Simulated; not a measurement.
# Na2Yb2Se4, PBE: a self-consistent calculation at fixed positions

Program: an electronic-structure code (development build), plane waves with its own PAW datasets. The cell is strained, with displaced atoms. It was generated, and needn't be a real material.

## Input

Lengths are in Å, energies in eV and positions fractional. Keys for the starting density, mixing and convergence are left out.

```yaml
crystal:
  lattice:
    - [6.326649, 3.504896, -0.135703]
    - [-2.23565, 3.724464, 0.079288]
    - [1.925414, 1.218636, 6.87046]
  atoms:
    - { symbol: Na, position: [0.998379, 0.006367, 0.003957] }
    - { symbol: Na, position: [0.505851, 0.483634, 0.006279] }
    - { symbol: Yb, position: [0.000894, 0.494666, 0.48735] }
    - { symbol: Yb, position: [0.50738, 0.995349, 0.503505] }
    - { symbol: Se, position: [0.253135, 0.498103, 0.728271] }
    - { symbol: Se, position: [0.749811, 0.012105, 0.726961] }
    - { symbol: Se, position: [0.253036, 0.98036, 0.266974] }
    - { symbol: Se, position: [0.750141, 0.474164, 0.269298] }
kpoints:
  mp_grid: { grid: [3, 4, 3], shift: [0.5, 0.5, 0.0] }
magnetization:
  spin_polarized: false
scf:
  occupations: { method: fermi_dirac }
  lower_state_search: "off"
hamiltonian:
  pseudopotentials: { kind: paw }
  xc: pbe
basis:
  ecutwfc: 420
```

## Result

- Free energy: -52450.6369 eV per cell, -6556.3296 eV per atom (its zero depends on the PAW datasets)
- Energy extrapolated to zero smearing: -52450.4354 eV per cell
- Valence electrons: 130
- k-points at the start of the run: 18
- Spin: not polarised

Electrons near each atom are the smooth valence density's integral over a sphere (radii in Å: Na 1.40, Yb 1.40, Se 1.40). The spheres may overlap, only waves up to 11 Å⁻¹ are summed, and the values aren't ionic charges.

| Atom | Electrons |
|---|---|
| Na 1 | 8.22 |
| Na 2 | 8.23 |
| Yb 3 | 21.93 |
| Yb 4 | 21.94 |
| Se 5 | 15.01 |
| Se 6 | 15.05 |
| Se 7 | 15.03 |
| Se 8 | 15.08 |

Long-wave Fourier components of the smooth valence density, as its integral over the cell times exp(-iG·r), in electrons:

| h k l | d, Å | Re | Im |
|---|---|---|---|
| 0 0 1 | 6.909 | -34.6 | -1.88 |
| 1 0 0 | 6.902 | -0.56 | 1.28 |
| 1 0 1 | 5.826 | 0.09 | -2.88 |
| 0 1 0 | 4.339 | 0.07 | -2.84 |
| 1 0 -1 | 4.287 | 0.13 | 1.15 |
| 1 -1 0 | 3.749 | -26.6 | 1.70 |
| 0 1 1 | 3.737 | 0.56 | 1.13 |
| 0 1 -1 | 3.615 | -0.45 | -2.51 |
| 1 1 0 | 3.602 | -17.5 | 0.25 |
| 1 0 2 | 3.539 | 0.21 | 5.03 |
| 2 0 1 | 3.536 | -15.2 | -0.02 |
| 1 -1 1 | 3.491 | 2.63 | 0.34 |
| 1 1 1 | 3.469 | 1.66 | -1.82 |
| 0 0 2 | 3.454 | 3.03 | -0.11 |

This state isn't known to be the ground state.
